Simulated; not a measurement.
# Ag2Cd4Ga2S8, PBE: a self-consistent calculation at fixed positions

Program: an electronic-structure code (development build), plane waves with its own PAW datasets. The cell is strained, with displaced atoms. It was generated, and needn't be a real material.

## Input

Lengths are in Å, energies in eV and positions fractional. Keys for the starting density, mixing and convergence are left out.

```yaml
crystal:
  lattice:
    - [8.312267, 0.314784, 0.03587]
    - [0.268372, 6.666229, 0.265426]
    - [0.029091, 0.252498, 6.430319]
  atoms:
    - { symbol: Ag, position: [0.997832, 0.341131, 0.505218] }
    - { symbol: Ag, position: [0.501156, 0.664381, 0.006741] }
    - { symbol: Cd, position: [0.255248, 0.825011, 0.515348] }
    - { symbol: Cd, position: [0.239057, 0.168605, 0.005438] }
    - { symbol: Cd, position: [0.746287, 0.820821, 0.498501] }
    - { symbol: Cd, position: [0.756257, 0.17243, 0.024012] }
    - { symbol: Ga, position: [0.50888, 0.330322, 0.511688] }
    - { symbol: Ga, position: [0.002812, 0.676996, 0.000689] }
    - { symbol: S, position: [0.261903, 0.178145, 0.389676] }
    - { symbol: S, position: [0.241643, 0.82583, 0.893301] }
    - { symbol: S, position: [0.726987, 0.16774, 0.409776] }
    - { symbol: S, position: [0.760954, 0.830692, 0.891597] }
    - { symbol: S, position: [0.997926, 0.682045, 0.353536] }
    - { symbol: S, position: [0.494594, 0.322843, 0.863664] }
    - { symbol: S, position: [0.505331, 0.631128, 0.386082] }
    - { symbol: S, position: [0.006139, 0.364717, 0.887004] }
kpoints:
  mp_grid: { grid: [2, 3, 3], shift: [0.0, 0.5, 0.0] }
magnetization:
  spin_polarized: false
scf:
  occupations: { method: fermi_dirac }
  lower_state_search: "off"
hamiltonian:
  pseudopotentials: { kind: paw }
  xc: pbe
basis:
  ecutwfc: 420
```

## Result

- Free energy: -62989.1815 eV per cell, -3936.8238 eV per atom (its zero depends on the PAW datasets)
- Energy extrapolated to zero smearing: -62989.1814 eV per cell
- Valence electrons: 192
- k-points at the start of the run: 10
- Spin: not polarised

Electrons near each atom are the smooth valence density's integral over a sphere (radii in Å: Ag 1.40, Cd 1.40, Ga 1.40, S 1.32). The spheres may overlap, only waves up to 11 Å⁻¹ are summed, and the values aren't ionic charges.

| Atom | Electrons |
|---|---|
| Ag 1 | 18.13 |
| Ag 2 | 18.16 |
| Cd 3 | 18.82 |
| Cd 4 | 18.90 |
| Cd 5 | 18.90 |
| Cd 6 | 18.78 |
| Ga 7 | 12.53 |
| Ga 8 | 12.31 |
| S 9 | 5.41 |
| S 10 | 5.48 |
| S 11 | 5.56 |
| S 12 | 5.42 |
| S 13 | 5.48 |
| S 14 | 5.43 |
| S 15 | 5.56 |
| S 16 | 5.49 |

Long-wave Fourier components of the smooth valence density, as the integral over the cell of the density times exp(-iG·r), in electrons:

| h k l | d, Å | Re | Im |
|---|---|---|---|
| 1 0 0 | 8.293 | 0.45 | 0.65 |
| 0 1 0 | 6.636 | 2.61 | 1.16 |
| 0 0 1 | 6.415 | -0.10 | -0.97 |
| 1 1 0 | 5.389 | 0.68 | -8.47 |
| 1 0 1 | 5.084 | -1.65 | -1.91 |
| 1 0 -1 | 5.064 | -8.78 | -1.81 |
| 1 -1 0 | 4.996 | 0.18 | 6.88 |
| 0 1 1 | 4.805 | 0.64 | -11.2 |
| 0 1 -1 | 4.441 | 3.04 | -9.37 |
| 1 1 1 | 4.269 | 6.67 | -1.00 |
| 2 0 0 | 4.146 | -12.2 | -2.56 |
| 1 -1 -1 | 4.054 | 4.86 | 2.21 |
| 1 1 -1 | 3.998 | 4.83 | -0.20 |
| 1 -1 1 | 3.838 | 8.12 | 0.25 |

This state isn't known to be the ground state.
